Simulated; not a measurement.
# Zn2P2Yb, PBE: a self-consistent calculation at fixed positions

Program: an electronic-structure code (development build), plane waves with its own PAW datasets. The cell matches entry 8103564 of the Crystallography Open Database, at 1.028 times its volume per atom.

## Input

Lengths are in Å, energies in eV and positions fractional. Keys for the starting density, mixing and convergence are left out.

```yaml
crystal:
  lattice:
    - [2.035823, 3.526147, 0.0]
    - [-2.035823, 3.526147, 0.0]
    - [0.0, 0.0, 6.80525]
  atoms:
    - { symbol: Zn, position: [0.3333, 0.3334, 0.634] }
    - { symbol: Zn, position: [0.6667, 0.6666, 0.366] }
    - { symbol: P, position: [0.3333, 0.3334, 0.2589] }
    - { symbol: P, position: [0.6667, 0.6666, 0.7411] }
    - { symbol: Yb, position: [0.0, 0.0, 0.0] }
kpoints:
  mp_grid: { grid: [5, 5, 3], shift: [0.0, 0.0, 0.5] }
magnetization:
  spin_polarized: false
scf:
  occupations: { method: fermi_dirac }
  lower_state_search: "off"
hamiltonian:
  pseudopotentials: { kind: paw }
  xc: pbe
basis:
  ecutwfc: 420
```

## Result

- Free energy: -21947.9949 eV per cell, -4389.5990 eV per atom (its zero depends on the PAW datasets)
- Energy extrapolated to zero smearing: -21947.9493 eV per cell
- Valence electrons: 58
- k-points at the start of the run: 24
- Spin: not polarised

Electrons near each atom are the smooth valence density's integral over a sphere (radii in Å: Zn 1.40, P 1.39, Yb 1.40). The spheres may overlap, only waves up to 11 Å⁻¹ are summed, and the values aren't ionic charges.

| Atom | Electrons |
|---|---|
| Zn 1 | 11.32 |
| Zn 2 | 11.32 |
| P 3 | 4.64 |
| P 4 | 4.64 |
| Yb 5 | 22.01 |

Long-wave Fourier components of the smooth valence density, as its integral over the cell times exp(-iG·r), in electrons:

| h k l | d, Å | Re | Im |
|---|---|---|---|
| 0 0 1 | 6.805 | 6.74 | 0.00 |
| 0 1 0 | 3.526 | 6.33 | 0.00 |
| 1 0 0 | 3.526 | 6.34 | 0.00 |
| 1 1 0 | 3.526 | 6.34 | 0.00 |
| 0 0 2 | 3.403 | 11.0 | 0.00 |
| 0 1 1 | 3.131 | 30.4 | 0.00 |
| 0 1 -1 | 3.131 | 15.0 | 0.00 |
| 1 0 1 | 3.131 | 30.3 | 0.00 |
| 1 0 -1 | 3.131 | 15.0 | 0.00 |
| 1 1 1 | 3.131 | 15.0 | 0.00 |
| 1 1 -1 | 3.131 | 30.3 | 0.00 |
| 0 1 2 | 2.449 | 3.60 | 0.00 |
| 0 1 -2 | 2.449 | 28.8 | 0.00 |
| 1 0 2 | 2.449 | 3.59 | 0.00 |

This state isn't known to be the ground state.
